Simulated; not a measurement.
# O4Sm2Na2, PBEsol +U: a self-consistent calculation at fixed positions

Program: an electronic-structure code (development build), plane waves with its own PAW datasets. The cell is a known structure type with other elements put in, at an estimated volume. It was generated, and needn't be a real material.

## Input

Lengths are in Å, energies in eV and positions fractional. Keys for the starting density, mixing and convergence are left out.

```yaml
crystal:
  lattice:
    - [0.0, 4.695934, 0.0]
    - [4.695934, 0.0, 0.0]
    - [2.347967, 2.347967, -5.299311]
  atoms:
    - { symbol: O, position: [0.219, 0.219, 0.562] }
    - { symbol: O, position: [0.969, 0.469, 0.062] }
    - { symbol: O, position: [0.531, 0.031, 0.938] }
    - { symbol: O, position: [0.781, 0.781, 0.438] }
    - { symbol: Sm, position: [0.0, 0.0, 0.0], spin: 5.0 }
    - { symbol: Sm, position: [0.75, 0.25, 0.5], spin: 5.0 }
    - { symbol: Na, position: [0.5, 0.5, 0.0] }
    - { symbol: Na, position: [0.25, 0.75, 0.5] }
kpoints:
  mp_grid: { grid: [4, 4, 4], shift: [0.0, 0.0, 0.0] }
magnetization:
  spin_polarized: true
scf:
  occupations: { method: fermi_dirac }
hamiltonian:
  pseudopotentials: { kind: paw }
  xc: pbesol
  hubbard:
    projectors: all-electron-ortho-atomic
    sites: [{ species: Sm, l: f, u_eff: 7.02 }]
    double_counting: amf
basis:
  ecutwfc: 420
```

## Result

- Free energy: -21509.7744 eV per cell, -2688.7218 eV per atom (its zero depends on the PAW datasets)
- Energy extrapolated to zero smearing: -21509.7744 eV per cell
- Valence electrons: 74
- k-points at the start of the run: 36 (the crystal's symmetry wasn't imposed)
- Spin: collinear
- Total spin moment of the cell: about 2.0 μB

Electrons near each atom are the smooth valence density's integral over a sphere (radii in Å: O 0.95, Sm 1.40, Na 1.40). The spheres may overlap, only waves up to 11 Å⁻¹ are summed, and the values aren't ionic charges. The spin moments are the program's own, from other spheres that don't overlap.

| Atom | Electrons | Spin moment, μB |
|---|---|---|
| O 1 | 5.65 | 0.01 |
| O 2 | 5.65 | 0.01 |
| O 3 | 5.65 | 0.00 |
| O 4 | 5.65 | 0.00 |
| Sm 5 | 13.76 | 0.96 |
| Sm 6 | 13.76 | 0.96 |
| Na 7 | 8.45 | 0.00 |
| Na 8 | 8.45 | 0.00 |

Long-wave Fourier components of the smooth valence density, as its integral over the cell times exp(-iG·r), in electrons:

| h k l | d, Å | Re | Im |
|---|---|---|---|
| 0 1 0 | 4.293 | 5.90 | -5.90 |
| 0 1 1 | 4.293 | 5.90 | 5.90 |
| 1 0 0 | 4.293 | 5.90 | 5.90 |
| 1 0 1 | 4.293 | 5.90 | -5.90 |
| 0 1 2 | 2.823 | -3.24 | 3.25 |
| 0 1 -1 | 2.823 | -3.24 | -3.25 |
| 1 0 2 | 2.823 | -3.25 | -3.24 |
| 1 0 -1 | 2.823 | -3.25 | 3.24 |
| 1 1 0 | 2.814 | 13.0 | 0.00 |
| 1 1 2 | 2.814 | 13.0 | 0.00 |
| 1 -1 1 | 2.814 | 13.0 | 0.00 |
| 1 -1 -1 | 2.814 | 13.0 | 0.00 |
| 0 0 2 | 2.650 | 39.7 | 0.01 |
| 0 2 1 | 2.348 | 39.7 | 0.00 |

This state isn't known to be the ground state. An open f shell has many self-consistent states, and a run often ends in a higher one.
